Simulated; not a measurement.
# Mn2V2, RPBE: a self-consistent calculation at fixed positions

Program: an electronic-structure code (development build), plane waves with its own PAW datasets. The cell is a slab in vacuum. It was generated, and needn't be a real material.

## Input

Lengths are in Å, energies in eV and positions fractional. Keys for the starting density, mixing and convergence are left out.

```yaml
crystal:
  lattice:
    - [2.815942, 0.0, 0.0]
    - [-0.079306, 3.959651, 0.0]
    - [0.0, 0.0, 13.26861]
  atoms:
    - { symbol: Mn, position: [0.939786, 0.741769, 0.081548] }
    - { symbol: Mn, position: [0.004364, 0.222547, 0.21862] }
    - { symbol: V, position: [0.485191, 0.217839, 0.072191] }
    - { symbol: V, position: [0.487291, 0.74287, 0.224065] }
kpoints:
  mp_grid: { grid: [6, 5, 1], shift: [0.5, 0.0, 0.0] }
magnetization:
  spin_polarized: false
scf:
  occupations: { method: fermi_dirac, width: 0.012 }
  lower_state_search: "off"
hamiltonian:
  pseudopotentials: { kind: paw }
  xc: rpbe
basis:
  ecutwfc: 420
```

## Result

- Free energy: -13637.3983 eV per cell, -3409.3496 eV per atom (its zero depends on the PAW datasets)
- Energy extrapolated to zero smearing: -13637.3945 eV per cell
- Valence electrons: 56
- k-points at the start of the run: 15
- Spin: not polarised

Electrons near each atom are the smooth valence density's integral over a sphere (radii in Å: Mn 1.40, V 1.40). The spheres may overlap, only waves up to 11 Å⁻¹ are summed, and the values aren't ionic charges.

| Atom | Electrons |
|---|---|
| Mn 1 | 15.11 |
| Mn 2 | 15.04 |
| V 3 | 12.60 |
| V 4 | 12.65 |

Long-wave Fourier components of the smooth valence density, as its integral over the cell times exp(-iG·r), in electrons:

| h k l | d, Å | Re | Im |
|---|---|---|---|
| 0 0 1 | 13.269 | 29.1 | -39.6 |
| 0 0 2 | 6.634 | -9.47 | -30.1 |
| 0 0 3 | 4.423 | -9.54 | -3.20 |
| 0 1 0 | 3.960 | 3.01 | 0.37 |
| 0 1 1 | 3.794 | 1.25 | -1.00 |
| 0 1 -1 | 3.794 | 1.85 | 3.29 |
| 0 1 2 | 3.400 | 0.65 | 0.41 |
| 0 1 -2 | 3.400 | -1.82 | 3.59 |
| 0 0 4 | 3.317 | 7.39 | -5.04 |
| 0 1 3 | 2.950 | 3.00 | 0.49 |
| 0 1 -3 | 2.950 | -4.03 | 0.41 |
| 1 0 0 | 2.815 | 3.55 | 2.07 |
| 1 0 1 | 2.754 | 2.29 | -0.69 |
| 1 0 -1 | 2.754 | 1.10 | 5.47 |

This state isn't known to be the ground state.
